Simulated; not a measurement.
# TeSe2MgO11, PBE: a self-consistent calculation at fixed positions

Program: an electronic-structure code (development build), plane waves with its own PAW datasets. The cell is a crystal's, with a point defect. It was generated, and needn't be a real material.

## Input

Lengths are in Å, energies in eV and positions fractional. Keys for the starting density, mixing and convergence are left out.

```yaml
crystal:
  lattice:
    - [2.782231, 4.899396, 0.105542]
    - [-2.746864, 4.878977, 0.203749]
    - [-0.179548, 0.326469, 10.34887]
  atoms:
    - { symbol: Te, position: [0.997149, 0.007769, 0.999891] }
    - { symbol: Se, position: [0.334405, 0.3276, 0.996433] }
    - { symbol: Se, position: [0.667388, 0.665388, 0.003762] }
    - { symbol: Mg, position: [0.001612, 0.998534, 0.502638] }
    - { symbol: O, position: [0.31019, 0.686405, 0.101673] }
    - { symbol: O, position: [0.004887, 0.307873, 0.106482] }
    - { symbol: O, position: [0.694743, 0.993506, 0.10338] }
    - { symbol: O, position: [0.999833, 0.691448, 0.894675] }
    - { symbol: O, position: [0.691811, 0.310812, 0.894866] }
    - { symbol: O, position: [0.325798, 0.98931, 0.897216] }
    - { symbol: O, position: [0.309935, 0.690292, 0.381009] }
    - { symbol: O, position: [0.002227, 0.303162, 0.374786] }
    - { symbol: O, position: [0.700113, 0.004192, 0.376631] }
    - { symbol: O, position: [0.694361, 0.31296, 0.623215] }
    - { symbol: O, position: [0.298767, 0.000331, 0.624135] }
kpoints:
  mp_grid: { grid: [4, 4, 2], shift: [0.5, 0.0, 0.5] }
magnetization:
  spin_polarized: false
scf:
  occupations: { method: fermi_dirac }
hamiltonian:
  pseudopotentials: { kind: paw }
  xc: pbe
total_charge: 2
basis:
  ecutwfc: 420
```

## Result

- Free energy: -26050.8832 eV per cell, -1736.7255 eV per atom (its zero depends on the PAW datasets)
- Energy extrapolated to zero smearing: -26050.4523 eV per cell
- Valence electrons: 122
- k-points at the start of the run: 16
- Spin: not polarised

Electrons near each atom are the smooth valence density's integral over a sphere (radii in Å: Te 1.40, Se 1.40, Mg 1.40, O 0.95). The spheres may overlap, only waves up to 11 Å⁻¹ are summed, and the values aren't ionic charges.

| Atom | Electrons |
|---|---|
| Te 1 | 14.48 |
| Se 2 | 14.58 |
| Se 3 | 14.62 |
| Mg 4 | 9.09 |
| O 5 | 5.50 |
| O 6 | 5.48 |
| O 7 | 5.51 |
| O 8 | 5.47 |
| O 9 | 5.52 |
| O 10 | 5.50 |
| O 11 | 5.07 |
| O 12 | 5.08 |
| O 13 | 5.07 |
| O 14 | 5.08 |
| O 15 | 5.09 |

Long-wave Fourier components of the smooth valence density, as its integral over the cell times exp(-iG·r), in electrons:

| h k l | d, Å | Re | Im |
|---|---|---|---|
| 0 0 1 | 10.329 | 42.5 | -3.82 |
| 0 0 2 | 5.164 | 56.5 | 5.10 |
| 1 1 0 | 4.882 | 15.2 | -5.71 |
| 1 0 0 | 4.828 | 8.04 | 0.31 |
| 0 1 0 | 4.791 | 15.1 | -5.38 |
| 1 1 1 | 4.526 | -8.27 | 4.67 |
| 0 1 1 | 4.452 | -6.58 | 4.30 |
| 1 0 1 | 4.374 | -5.49 | -3.30 |
| 1 0 -1 | 4.373 | -6.40 | 4.30 |
| 1 1 -1 | 4.309 | -14.4 | 1.67 |
| 0 1 -1 | 4.247 | -13.1 | 1.82 |
| 1 1 2 | 3.665 | 1.55 | -2.11 |
| 0 1 2 | 3.626 | 3.91 | -1.73 |
| 1 0 2 | 3.527 | 6.81 | 3.66 |

This state isn't known to be the ground state.
